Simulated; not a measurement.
# Cs4F8O2Te2, PBE: a self-consistent calculation at fixed positions

Program: an electronic-structure code (development build), plane waves with its own PAW datasets. The cell is strained, with displaced atoms. It was generated, and needn't be a real material.

## Input

Lengths are in Å, energies in eV and positions fractional. Keys for the starting density, mixing and convergence are left out.

```yaml
crystal:
  lattice:
    - [6.605728, 0.000453, 0.141773]
    - [3.302369, -7.263997, 0.005258]
    - [-0.15185, -0.06429, -7.079754]
  atoms:
    - { symbol: Cs, position: [0.572881, 0.864148, 0.748071] }
    - { symbol: Cs, position: [0.432048, 0.139042, 0.248023] }
    - { symbol: F, position: [0.119354, 0.220297, 0.948635] }
    - { symbol: F, position: [0.885166, 0.773767, 0.447093] }
    - { symbol: F, position: [0.33357, 0.780579, 0.04706] }
    - { symbol: F, position: [0.678925, 0.207358, 0.554426] }
    - { symbol: F, position: [0.895577, 0.782721, 0.061003] }
    - { symbol: F, position: [0.116777, 0.216465, 0.556901] }
    - { symbol: F, position: [0.671396, 0.213439, 0.95093] }
    - { symbol: F, position: [0.334906, 0.776433, 0.452961] }
    - { symbol: Cs, position: [0.239838, 0.511027, 0.746394] }
    - { symbol: Cs, position: [0.755518, 0.48049, 0.248687] }
    - { symbol: O, position: [0.776136, 0.448446, 0.745757] }
    - { symbol: O, position: [0.230321, 0.552646, 0.241862] }
    - { symbol: Te, position: [0.903035, 0.204055, 0.749618] }
    - { symbol: Te, position: [0.103427, 0.784942, 0.251639] }
kpoints:
  mp_grid: { grid: [3, 3, 3], shift: [0.5, 0.0, 0.0] }
magnetization:
  spin_polarized: false
scf:
  occupations: { method: fermi_dirac }
  lower_state_search: "off"
hamiltonian:
  pseudopotentials: { kind: paw }
  xc: pbe
basis:
  ecutwfc: 420
```

## Result

- Free energy: -44253.0888 eV per cell, -2765.8181 eV per atom (its zero depends on the PAW datasets)
- Energy extrapolated to zero smearing: -44253.0888 eV per cell
- Valence electrons: 136
- k-points at the start of the run: 14
- Spin: not polarised

Electrons near each atom are the smooth valence density's integral over a sphere (radii in Å: Cs 1.40, F 0.96, O 0.95, Te 1.40). The spheres may overlap, only waves up to 11 Å⁻¹ are summed, and the values aren't ionic charges.

| Atom | Electrons |
|---|---|
| Cs 1 | 6.71 |
| Cs 2 | 6.71 |
| F 3 | 6.74 |
| F 4 | 6.71 |
| F 5 | 6.69 |
| F 6 | 6.74 |
| F 7 | 6.79 |
| F 8 | 6.72 |
| F 9 | 6.70 |
| F 10 | 6.73 |
| Cs 11 | 6.70 |
| Cs 12 | 6.70 |
| O 13 | 5.76 |
| O 14 | 5.87 |
| Te 15 | 14.80 |
| Te 16 | 15.15 |

Long-wave Fourier components of the smooth valence density, as its integral over the cell times exp(-iG·r), in electrons:

| h k l | d, Å | Re | Im |
|---|---|---|---|
| 0 1 0 | 7.263 | 1.85 | 0.08 |
| 0 0 1 | 7.074 | -0.09 | 0.17 |
| 1 1 0 | 6.011 | 18.2 | 0.83 |
| 1 0 0 | 6.009 | 19.3 | -0.48 |
| 0 1 1 | 5.114 | 34.4 | 0.69 |
| 0 1 -1 | 5.022 | -34.2 | -1.81 |
| 1 0 -1 | 4.689 | 19.8 | -1.32 |
| 1 1 -1 | 4.654 | -21.8 | 0.96 |
| 1 1 1 | 4.511 | 22.3 | 0.15 |
| 1 0 1 | 4.478 | -20.1 | -0.41 |
| 1 2 0 | 3.905 | -21.4 | 0.67 |
| 1 -1 0 | 3.904 | -20.6 | 1.35 |
| 0 2 0 | 3.632 | -47.0 | -2.81 |
| 0 0 2 | 3.537 | -9.24 | -2.10 |

This state isn't known to be the ground state.
